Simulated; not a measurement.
# N4W3, PBEsol: a self-consistent calculation at fixed positions

Program: an electronic-structure code (development build), plane waves with its own PAW datasets. The cell is strained, with displaced atoms. It was generated, and needn't be a real material.

## Input

Lengths are in Å, energies in eV and positions fractional. Keys for the starting density, mixing and convergence are left out.

```yaml
crystal:
  lattice:
    - [4.063826, 0.118114, -0.021155]
    - [0.118114, 4.08033, -0.024653]
    - [-0.021155, -0.024653, 4.180554]
  atoms:
    - { symbol: "N", position: [0.498052, 0.496385, 0.533697] }
    - { symbol: "N", position: [0.511026, 0.00781, 0.973258] }
    - { symbol: "N", position: [0.999607, 0.493384, 0.005159] }
    - { symbol: "N", position: [0.977722, 0.997682, 0.496702] }
    - { symbol: W, position: [0.507018, 0.50052, 0.001724], spin: 1, spin_axis: [0.945, -0.31936, -0.07055] }
    - { symbol: W, position: [0.004146, 0.501948, 0.50413], spin: 1, spin_axis: [-0.25629, 0.10986, 0.96034] }
    - { symbol: W, position: [0.507978, 0.007925, 0.520217], spin: 1, spin_axis: [-0.66666, 0.11166, 0.73695] }
kpoints:
  mp_grid: { grid: [5, 5, 4], shift: [0.0, 0.0, 0.5] }
magnetization:
  noncollinear: true
  spin_orbit: false
scf:
  occupations: { method: fermi_dirac, width: 0.0171 }
hamiltonian:
  pseudopotentials: { kind: paw }
  xc: pbesol
basis:
  ecutwfc: 420
```

## Result

- Free energy: -32284.4382 eV per cell, -4612.0626 eV per atom (its zero depends on the PAW datasets)
- Energy extrapolated to zero smearing: -32284.4371 eV per cell
- Valence electrons: 62
- k-points at the start of the run: 100
- Spin: spinor wavefunctions, with every site's spin moment under 0.01 μB

Electrons near each atom are the smooth valence density's integral over a sphere (radii in Å: N 1.02, W 1.40). The spheres may overlap, only waves up to 11 Å⁻¹ are summed, and the values aren't ionic charges.

| Atom | Electrons |
|---|---|
| N 1 | 5.50 |
| N 2 | 5.17 |
| N 3 | 5.11 |
| N 4 | 5.20 |
| W 5 | 13.39 |
| W 6 | 13.38 |
| W 7 | 13.56 |

Long-wave Fourier components of the smooth valence density, as its integral over the cell times exp(-iG·r), in electrons:

| h k l | d, Å | Re | Im |
|---|---|---|---|
| 0 0 1 | 4.180 | -9.53 | 2.72 |
| 0 1 0 | 4.075 | -9.44 | -0.74 |
| 1 0 0 | 4.059 | -9.40 | 1.47 |
| 1 1 0 | 2.963 | -7.20 | 1.58 |
| 0 1 -1 | 2.935 | -7.25 | -0.70 |
| 1 0 -1 | 2.926 | -7.08 | 2.07 |
| 0 1 1 | 2.901 | -6.96 | 0.72 |
| 1 0 1 | 2.898 | -7.10 | -2.14 |
| 1 -1 0 | 2.796 | -6.69 | 0.38 |
| 1 1 -1 | 2.435 | 5.86 | -0.64 |
| 1 1 1 | 2.400 | 5.36 | -2.10 |
| 1 -1 1 | 2.325 | 5.11 | -1.17 |
| 1 -1 -1 | 2.323 | 5.08 | 0.24 |
| 0 0 2 | 2.090 | 21.4 | -1.64 |

This state isn't known to be the ground state.
